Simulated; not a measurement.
# BaNiY2O5, r2SCAN: a self-consistent calculation at fixed positions

Program: an electronic-structure code (development build), plane waves with its own PAW datasets. The cell is disordered. It was generated, and needn't be a real material.

## Input

Lengths are in Å, energies in eV and positions fractional. Keys for the starting density, mixing and convergence are left out.

```yaml
crystal:
  lattice:
    - [5.199322, 0.189128, -0.185228]
    - [0.349673, 5.000497, -0.986126]
    - [-0.29782, -0.208952, 4.946281]
  atoms:
    - { symbol: Ba, position: [0.263377, 0.474562, 0.703271] }
    - { symbol: Ni, position: [0.354422, 0.022381, 0.954756] }
    - { symbol: "Y", position: [0.811872, 0.148623, 0.828983] }
    - { symbol: "Y", position: [0.051087, 0.850902, 0.277789] }
    - { symbol: O, position: [0.646013, 0.742561, 0.040706] }
    - { symbol: O, position: [0.609171, 0.750209, 0.635472] }
    - { symbol: O, position: [0.760117, 0.245659, 0.312555] }
    - { symbol: O, position: [0.828682, 0.554534, 0.452588] }
    - { symbol: O, position: [0.467771, 0.028069, 0.438189] }
kpoints:
  mp_grid: { grid: [4, 4, 4], shift: [0.5, 0.0, 0.5] }
magnetization:
  spin_polarized: false
scf:
  occupations: { method: fermi_dirac }
  lower_state_search: "off"
hamiltonian:
  pseudopotentials: { kind: paw }
  xc: r2scan
basis:
  ecutwfc: 500
```

## Result

- Free energy: -22363.7800 eV per cell, -2484.8644 eV per atom (its zero depends on the PAW datasets)
- Energy extrapolated to zero smearing: -22363.6845 eV per cell
- Valence electrons: 80
- k-points at the start of the run: 32
- Spin: not polarised

Electrons near each atom are the smooth valence density's integral over a sphere (radii in Å: Ba 1.40, Ni 1.38, Y 1.40, O 0.95). The spheres may overlap, only waves up to 11 Å⁻¹ are summed, and the values aren't ionic charges.

| Atom | Electrons |
|---|---|
| Ba 1 | 7.60 |
| Ni 2 | 17.70 |
| Y 3 | 8.96 |
| Y 4 | 9.01 |
| O 5 | 5.56 |
| O 6 | 5.54 |
| O 7 | 5.59 |
| O 8 | 5.60 |
| O 9 | 5.54 |

Long-wave Fourier components of the smooth valence density, as its integral over the cell times exp(-iG·r), in electrons:

| h k l | d, Å | Re | Im |
|---|---|---|---|
| 1 0 0 | 5.160 | -9.69 | 2.19 |
| 0 1 0 | 4.942 | 19.4 | 2.95 |
| 0 0 1 | 4.804 | 5.56 | 3.76 |
| 0 1 -1 | 3.924 | 12.2 | -1.01 |
| 1 1 0 | 3.743 | -10.1 | -11.0 |
| 1 0 -1 | 3.652 | -11.5 | -2.12 |
| 1 -1 0 | 3.417 | -9.98 | -8.82 |
| 1 0 1 | 3.395 | -1.76 | -17.4 |
| 1 1 -1 | 3.343 | -5.17 | -2.65 |
| 0 1 1 | 3.107 | 17.8 | -2.49 |
| 1 -1 1 | 2.942 | -11.8 | -1.79 |
| 1 1 1 | 2.673 | -1.25 | -12.3 |
| 1 -1 -1 | 2.650 | 9.97 | -5.33 |
| 2 0 0 | 2.580 | -7.96 | 10.4 |

This state isn't known to be the ground state.
